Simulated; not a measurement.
# O2As4Ba4Co4, PBE +U: a self-consistent calculation at fixed positions

Program: an electronic-structure code (development build), plane waves with its own PAW datasets. The cell is a known structure type with other elements put in, at an estimated volume. It was generated, and needn't be a real material.

## Input

Lengths are in Å, energies in eV and positions fractional. Keys for the starting density, mixing and convergence are left out.

```yaml
crystal:
  lattice:
    - [4.49320913, 0.0, 0.0]
    - [-2.24660506, 3.89123345, 0.0]
    - [0.0, 0.0, 19.11760317]
  atoms:
    - { symbol: O, position: [0.3333, 0.6667, 0.75] }
    - { symbol: O, position: [0.6666, 0.3333, 0.25] }
    - { symbol: As, position: [0.3333, 0.6667, 0.3873] }
    - { symbol: As, position: [0.6666, 0.3333, 0.8873] }
    - { symbol: As, position: [0.3333, 0.6667, 0.1127] }
    - { symbol: As, position: [0.6667, 0.3334, 0.6127] }
    - { symbol: Ba, position: [0.0, 0.0, 0.25] }
    - { symbol: Ba, position: [0.0, 0.0, 0.75] }
    - { symbol: Ba, position: [0.0, 0.0, 0.0] }
    - { symbol: Ba, position: [0.0, 0.0, 0.5] }
    - { symbol: Co, position: [0.3333, 0.6667, 0.6495], spin: 3.0 }
    - { symbol: Co, position: [0.6666, 0.3333, 0.1495], spin: 3.0 }
    - { symbol: Co, position: [0.3333, 0.6667, 0.8505], spin: -3.0 }
    - { symbol: Co, position: [0.6667, 0.3334, 0.3505], spin: -3.0 }
kpoints:
  mp_grid: { grid: [5, 5, 1], shift: [0.0, 0.0, 0.0] }
magnetization:
  spin_polarized: true
scf:
  occupations: { method: fermi_dirac, width: 0.024 }
hamiltonian:
  pseudopotentials: { kind: paw }
  xc: pbe
  hubbard:
    projectors: all-electron-ortho-atomic
    sites: [{ species: Co, l: d, u_eff: 2.7 }]
basis:
  ecutwfc: 420
```

## Result

- Free energy: -64864.2508 eV per cell, -4633.1608 eV per atom (its zero depends on the PAW datasets)
- Energy extrapolated to zero smearing: -64864.2508 eV per cell
- Valence electrons: 180
- k-points at the start of the run: 13
- Spin: collinear
- Total spin moment of the cell: about 0.0 μB

Electrons near each atom are the smooth valence density's integral over a sphere (radii in Å: O 0.95, As 1.40, Ba 1.40, Co 1.39). The spheres may overlap, only waves up to 11 Å⁻¹ are summed, and the values aren't ionic charges. The spin moments are the program's own, from other spheres that don't overlap.

| Atom | Electrons | Spin moment, μB |
|---|---|---|
| O 1 | 5.72 | 0.00 |
| O 2 | 5.72 | 0.00 |
| As 3 | 14.05 | -0.07 |
| As 4 | 14.05 | -0.07 |
| As 5 | 14.05 | 0.07 |
| As 6 | 14.05 | 0.07 |
| Ba 7 | 7.47 | 0.00 |
| Ba 8 | 7.47 | 0.00 |
| Ba 9 | 7.35 | 0.00 |
| Ba 10 | 7.35 | 0.00 |
| Co 11 | 16.32 | 2.18 |
| Co 12 | 16.32 | 2.18 |
| Co 13 | 16.32 | -2.18 |
| Co 14 | 16.32 | -2.18 |

Long-wave Fourier components of the smooth valence density, as its integral over the cell times exp(-iG·r), in electrons:

| h k l | d, Å | Re | Im |
|---|---|---|---|
| 0 0 2 | 9.559 | -22.8 | 0.00 |
| 0 0 4 | 4.779 | -60.9 | 0.00 |
| 1 -1 0 | 3.891 | -36.2 | -0.02 |
| 0 1 0 | 3.891 | -36.2 | 0.01 |
| 1 0 0 | 3.891 | -36.2 | -0.01 |
| 1 -1 1 | 3.813 | -21.2 | -0.01 |
| 1 -1 -1 | 3.813 | 21.2 | 0.01 |
| 0 1 1 | 3.813 | -21.2 | 0.00 |
| 0 1 -1 | 3.813 | 21.2 | -0.01 |
| 1 0 1 | 3.813 | 21.2 | 0.00 |
| 1 0 -1 | 3.813 | -21.2 | -0.01 |
| 1 -1 2 | 3.604 | 9.60 | 0.00 |
| 1 -1 -2 | 3.604 | 9.60 | 0.00 |
| 0 1 2 | 3.604 | 9.59 | 0.00 |

This state isn't known to be the ground state.
